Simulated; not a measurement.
# Pd4Be4, PBEsol: a self-consistent calculation at fixed positions

Program: an electronic-structure code (development build), plane waves with its own PAW datasets. The cell is a known structure type with other elements put in, then strained and with its atoms displaced. It was generated, and needn't be a real material.

## Input

Lengths are in Å, energies in eV and positions fractional. Keys for the starting density, mixing and convergence are left out.

```yaml
crystal:
  lattice:
    - [4.358918, -0.021374, -0.033685]
    - [-0.021374, 4.328907, -0.014626]
    - [-0.033685, -0.014626, 4.34879]
  atoms:
    - { symbol: Pd, position: [0.157441, 0.16174, 0.150578] }
    - { symbol: Pd, position: [0.341616, 0.847868, 0.64348] }
    - { symbol: Pd, position: [0.642407, 0.334572, 0.841758] }
    - { symbol: Pd, position: [0.844454, 0.660097, 0.350824] }
    - { symbol: Be, position: [0.849529, 0.825728, 0.85112] }
    - { symbol: Be, position: [0.65274, 0.145853, 0.334869] }
    - { symbol: Be, position: [0.343736, 0.656336, 0.157823] }
    - { symbol: Be, position: [0.156305, 0.346841, 0.647946] }
kpoints:
  mp_grid: { grid: [4, 4, 4], shift: [0.5, 0.0, 0.0] }
magnetization:
  spin_polarized: false
scf:
  occupations: { method: cold, width: 0.0207 }
  lower_state_search: "off"
hamiltonian:
  pseudopotentials: { kind: paw }
  xc: pbesol
basis:
  ecutwfc: 420
```

## Result

- Free energy: -27991.3371 eV per cell, -3498.9171 eV per atom (its zero depends on the PAW datasets)
- Energy extrapolated to zero smearing: -27991.3371 eV per cell
- Valence electrons: 80
- k-points at the start of the run: 32
- Spin: not polarised

Electrons near each atom are the smooth valence density's integral over a sphere (radii in Å: Pd 1.40, Be 1.31). The spheres may overlap, only waves up to 11 Å⁻¹ are summed, and the values aren't ionic charges.

| Atom | Electrons |
|---|---|
| Pd 1 | 17.85 |
| Pd 2 | 17.87 |
| Pd 3 | 17.83 |
| Pd 4 | 17.86 |
| Be 5 | 2.53 |
| Be 6 | 2.58 |
| Be 7 | 2.56 |
| Be 8 | 2.59 |

Long-wave Fourier components of the smooth valence density, as its integral over the cell times exp(-iG·r), in electrons:

| h k l | d, Å | Re | Im |
|---|---|---|---|
| 1 0 0 | 4.358 | -0.89 | -0.99 |
| 0 0 1 | 4.348 | -1.16 | -0.03 |
| 0 1 0 | 4.329 | 0.82 | -0.61 |
| 1 0 -1 | 3.102 | -0.10 | 20.5 |
| 1 -1 0 | 3.087 | 0.54 | -21.1 |
| 0 1 -1 | 3.078 | -0.96 | -22.5 |
| 0 1 1 | 3.057 | 0.72 | -21.9 |
| 1 1 0 | 3.056 | -0.81 | -18.4 |
| 1 0 1 | 3.055 | -0.20 | -21.0 |
| 1 -1 -1 | 2.524 | 6.84 | 21.8 |
| 1 1 -1 | 2.519 | 7.71 | -20.6 |
| 1 -1 1 | 2.510 | 8.87 | -20.4 |
| 1 1 1 | 2.482 | 5.59 | 22.4 |
| 2 0 0 | 2.179 | -11.8 | -0.44 |

This state isn't known to be the ground state.
